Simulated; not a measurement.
# Ba2BiSbP6, PBE: a self-consistent calculation at fixed positions

Program: an electronic-structure code (development build), plane waves with its own PAW datasets. The cell is a known structure type with other elements put in, at an estimated volume. It was generated, and needn't be a real material.

## Input

Lengths are in Å, energies in eV and positions fractional. Keys for the starting density, mixing and convergence are left out.

```yaml
crystal:
  lattice:
    - [-4.757383, 4.757405, 0.0]
    - [4.757383, 0.0, 4.757405]
    - [4.757383, 4.757405, 0.0]
  atoms:
    - { symbol: Ba, position: [0.25, 0.5, 0.25] }
    - { symbol: Ba, position: [0.75, 0.5, 0.75] }
    - { symbol: Bi, position: [0.0, 0.0, 0.0] }
    - { symbol: Sb, position: [0.5, 0.0, 0.5] }
    - { symbol: P, position: [0.73129, 0.0, 0.26871] }
    - { symbol: P, position: [0.26871, 0.0, 0.26871] }
    - { symbol: P, position: [0.26871, 0.0, 0.73129] }
    - { symbol: P, position: [0.73129, 0.0, 0.73129] }
    - { symbol: P, position: [0.26871, 0.53742, 0.73129] }
    - { symbol: P, position: [0.73129, 0.46258, 0.26871] }
kpoints:
  mp_grid: { grid: [4, 4, 4], shift: [0.0, 0.0, 0.0] }
magnetization:
  spin_polarized: false
scf:
  occupations: { method: fermi_dirac }
  lower_state_search: "off"
hamiltonian:
  pseudopotentials: { kind: paw }
  xc: pbe
basis:
  ecutwfc: 420
```

## Result

- Free energy: -35306.0848 eV per cell, -3530.6085 eV per atom (its zero depends on the PAW datasets)
- Energy extrapolated to zero smearing: -35305.9686 eV per cell
- Valence electrons: 80
- k-points at the start of the run: 8
- Spin: not polarised

Electrons near each atom are the smooth valence density's integral over a sphere (radii in Å: Ba 1.40, Bi 1.40, Sb 1.40, P 1.39). The spheres may overlap, only waves up to 11 Å⁻¹ are summed, and the values aren't ionic charges.

| Atom | Electrons |
|---|---|
| Ba 1 | 7.39 |
| Ba 2 | 7.39 |
| Bi 3 | 13.10 |
| Sb 4 | 14.55 |
| P 5 | 4.77 |
| P 6 | 4.77 |
| P 7 | 4.77 |
| P 8 | 4.77 |
| P 9 | 4.77 |
| P 10 | 4.77 |

Long-wave Fourier components of the smooth valence density, as its integral over the cell times exp(-iG·r), in electrons:

| h k l | d, Å | Re | Im |
|---|---|---|---|
| 0 0 1 | 5.493 | -3.08 | 0.00 |
| 0 1 1 | 5.493 | -3.08 | 0.00 |
| 1 0 0 | 5.493 | -3.08 | 0.00 |
| 1 -1 0 | 5.493 | -3.08 | 0.00 |
| 1 0 1 | 4.757 | 17.4 | 0.00 |
| 0 1 0 | 4.757 | 17.4 | 0.00 |
| 1 -1 -1 | 4.757 | 17.4 | 0.00 |
| 0 1 2 | 3.364 | 22.3 | 0.00 |
| 1 1 1 | 3.364 | 22.3 | 0.00 |
| 1 -2 -1 | 3.364 | 22.3 | 0.00 |
| 1 -1 1 | 3.364 | 22.3 | 0.00 |
| 2 -1 0 | 3.364 | 22.3 | 0.00 |
| 1 0 -1 | 3.364 | 22.3 | 0.00 |
| 2 0 1 | 2.869 | -0.66 | 0.00 |

This state isn't known to be the ground state.
